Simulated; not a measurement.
# Na6O5Pb, PBE: a self-consistent calculation at fixed positions

Program: an electronic-structure code (development build), plane waves with its own PAW datasets. The cell is disordered. It was generated, and needn't be a real material.

## Input

Lengths are in Å, energies in eV and positions fractional. Keys for the starting density, mixing and convergence are left out.

```yaml
crystal:
  lattice:
    - [6.216775, 0.057523, 0.029286]
    - [1.299238, 5.438045, 0.608767]
    - [-0.203903, 0.649673, 5.011701]
  atoms:
    - { symbol: Na, position: [0.889539, 0.103236, 0.194053] }
    - { symbol: Na, position: [0.090448, 0.335635, 0.752578] }
    - { symbol: Na, position: [0.864296, 0.636199, 0.085011] }
    - { symbol: Na, position: [0.341958, 0.795228, 0.672476] }
    - { symbol: O, position: [0.523336, 0.533872, 0.055333] }
    - { symbol: O, position: [0.18346, 0.773346, 0.279778] }
    - { symbol: O, position: [0.688006, 0.405073, 0.852179] }
    - { symbol: O, position: [0.014294, 0.922943, 0.831837] }
    - { symbol: O, position: [0.998757, 0.767661, 0.566936] }
    - { symbol: Na, position: [0.645096, 0.101755, 0.651863] }
    - { symbol: Na, position: [0.452407, 0.955349, 0.13749] }
    - { symbol: Pb, position: [0.287066, 0.38882, 0.284352] }
kpoints:
  mp_grid: { grid: [3, 4, 4], shift: [0.5, 0.0, 0.0] }
magnetization:
  spin_polarized: false
scf:
  occupations: { method: fermi_dirac, width: 0.0758 }
  lower_state_search: "off"
hamiltonian:
  pseudopotentials: { kind: paw }
  xc: pbe
basis:
  ecutwfc: 420
```

## Result

- Free energy: -23652.8079 eV per cell, -1971.0673 eV per atom (its zero depends on the PAW datasets)
- Energy extrapolated to zero smearing: -23652.7897 eV per cell
- Valence electrons: 98
- k-points at the start of the run: 26
- Spin: not polarised

Electrons near each atom are the smooth valence density's integral over a sphere (radii in Å: Na 1.40, O 0.95, Pb 1.40). The spheres may overlap, only waves up to 11 Å⁻¹ are summed, and the values aren't ionic charges.

| Atom | Electrons |
|---|---|
| Na 1 | 8.58 |
| Na 2 | 8.51 |
| Na 3 | 8.56 |
| Na 4 | 8.63 |
| O 5 | 5.60 |
| O 6 | 5.60 |
| O 7 | 5.52 |
| O 8 | 5.50 |
| O 9 | 5.45 |
| Na 10 | 8.56 |
| Na 11 | 8.51 |
| Pb 12 | 12.38 |

Long-wave Fourier components of the smooth valence density, as the integral over the cell of the density times exp(-iG·r), in electrons:

| h k l | d, Å | Re | Im |
|---|---|---|---|
| 1 0 0 | 6.009 | 4.55 | -6.89 |
| 0 1 0 | 5.303 | 1.07 | 3.85 |
| 0 0 1 | 4.910 | 9.15 | -2.41 |
| 1 1 0 | 4.599 | 7.09 | 7.84 |
| 0 1 1 | 4.124 | -4.78 | 3.33 |
| 1 0 -1 | 3.988 | 5.10 | 7.26 |
| 1 0 1 | 3.640 | -7.56 | 13.2 |
| 1 1 1 | 3.608 | 5.28 | -8.50 |
| 1 -1 0 | 3.552 | -6.42 | 1.28 |
| 0 1 -1 | 3.240 | -7.43 | -2.43 |
| 1 -1 -1 | 3.224 | 5.49 | 3.53 |
| 1 1 -1 | 3.151 | -6.89 | -15.8 |
| 2 0 0 | 3.004 | 4.34 | 5.54 |
| 2 1 0 | 2.957 | -2.05 | 10.7 |

This state isn't known to be the ground state.
